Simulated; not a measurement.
# F6CrCs2, PBE +U: a self-consistent calculation at fixed positions

Program: an electronic-structure code (development build), plane waves with its own PAW datasets. The cell matches entry 1541456 of the Crystallography Open Database, at 0.961 times its volume per atom.

## Input

Lengths are in Å, energies in eV and positions fractional. Keys for the starting density, mixing and convergence are left out.

```yaml
crystal:
  lattice:
    - [0.0, 4.45108447, 4.45108447]
    - [4.45108447, 0.0, 4.45108447]
    - [4.45108447, 4.45108447, 0.0]
  atoms:
    - { symbol: F, position: [0.808, 0.192, 0.192] }
    - { symbol: F, position: [0.192, 0.808, 0.192] }
    - { symbol: F, position: [0.192, 0.808, 0.808] }
    - { symbol: F, position: [0.808, 0.192, 0.808] }
    - { symbol: F, position: [0.192, 0.192, 0.808] }
    - { symbol: F, position: [0.808, 0.808, 0.192] }
    - { symbol: Cr, position: [0.0, 0.0, 0.0] }
    - { symbol: Cs, position: [0.25, 0.25, 0.25] }
    - { symbol: Cs, position: [0.75, 0.75, 0.75] }
kpoints:
  mp_grid: { grid: [4, 4, 4], shift: [0.0, 0.0, 0.0] }
magnetization:
  spin_polarized: true
scf:
  occupations: { method: fermi_dirac }
hamiltonian:
  pseudopotentials: { kind: paw }
  xc: pbe
  hubbard:
    projectors: all-electron-ortho-atomic
    sites: [{ species: Cr, l: d, u_eff: 1.54 }]
basis:
  ecutwfc: 420
```

## Result

- Free energy: -19574.8426 eV per cell, -2174.9825 eV per atom (its zero depends on the PAW datasets)
- Energy extrapolated to zero smearing: -19574.8335 eV per cell
- Valence electrons: 74
- k-points at the start of the run: 36 (the crystal's symmetry wasn't imposed)
- Spin: collinear
- Total spin moment of the cell: about 2.0 μB

Electrons near each atom are the smooth valence density's integral over a sphere (radii in Å: F 0.96, Cr 1.40, Cs 1.40). The spheres may overlap, only waves up to 11 Å⁻¹ are summed, and the values aren't ionic charges. The spin moments are the program's own, from other spheres that don't overlap.

| Atom | Electrons | Spin moment, μB |
|---|---|---|
| F 1 | 6.80 | 0.02 |
| F 2 | 6.80 | 0.02 |
| F 3 | 6.80 | 0.02 |
| F 4 | 6.80 | 0.02 |
| F 5 | 6.80 | 0.02 |
| F 6 | 6.80 | 0.02 |
| Cr 7 | 17.61 | 1.46 |
| Cs 8 | 6.70 | 0.00 |
| Cs 9 | 6.70 | 0.00 |

Eigenvalues of the Hubbard occupation matrices (spin up; spin down):

- Cr 7 3d: 0.29 0.34 0.34 0.96 0.96; 0.19 0.19 0.23 0.31 0.31

Long-wave Fourier components of the smooth valence density, as its integral over the cell times exp(-iG·r), in electrons:

| h k l | d, Å | Re | Im |
|---|---|---|---|
| 0 0 1 | 5.140 | 25.6 | 0.00 |
| 0 1 0 | 5.140 | 25.6 | 0.00 |
| 1 0 0 | 5.140 | 25.6 | 0.00 |
| 1 1 1 | 5.140 | 25.6 | 0.00 |
| 0 1 1 | 4.451 | 16.5 | 0.00 |
| 1 0 1 | 4.451 | 16.5 | 0.00 |
| 1 1 0 | 4.451 | 16.5 | 0.00 |
| 0 1 -1 | 3.147 | 10.5 | 0.00 |
| 1 0 -1 | 3.147 | 10.5 | 0.00 |
| 1 1 2 | 3.147 | 10.5 | 0.00 |
| 1 -1 0 | 3.147 | 10.4 | 0.00 |
| 1 2 1 | 3.147 | 10.4 | 0.00 |
| 2 1 1 | 3.147 | 10.4 | 0.00 |
| 0 1 2 | 2.684 | 6.71 | 0.00 |

This state isn't known to be the ground state.
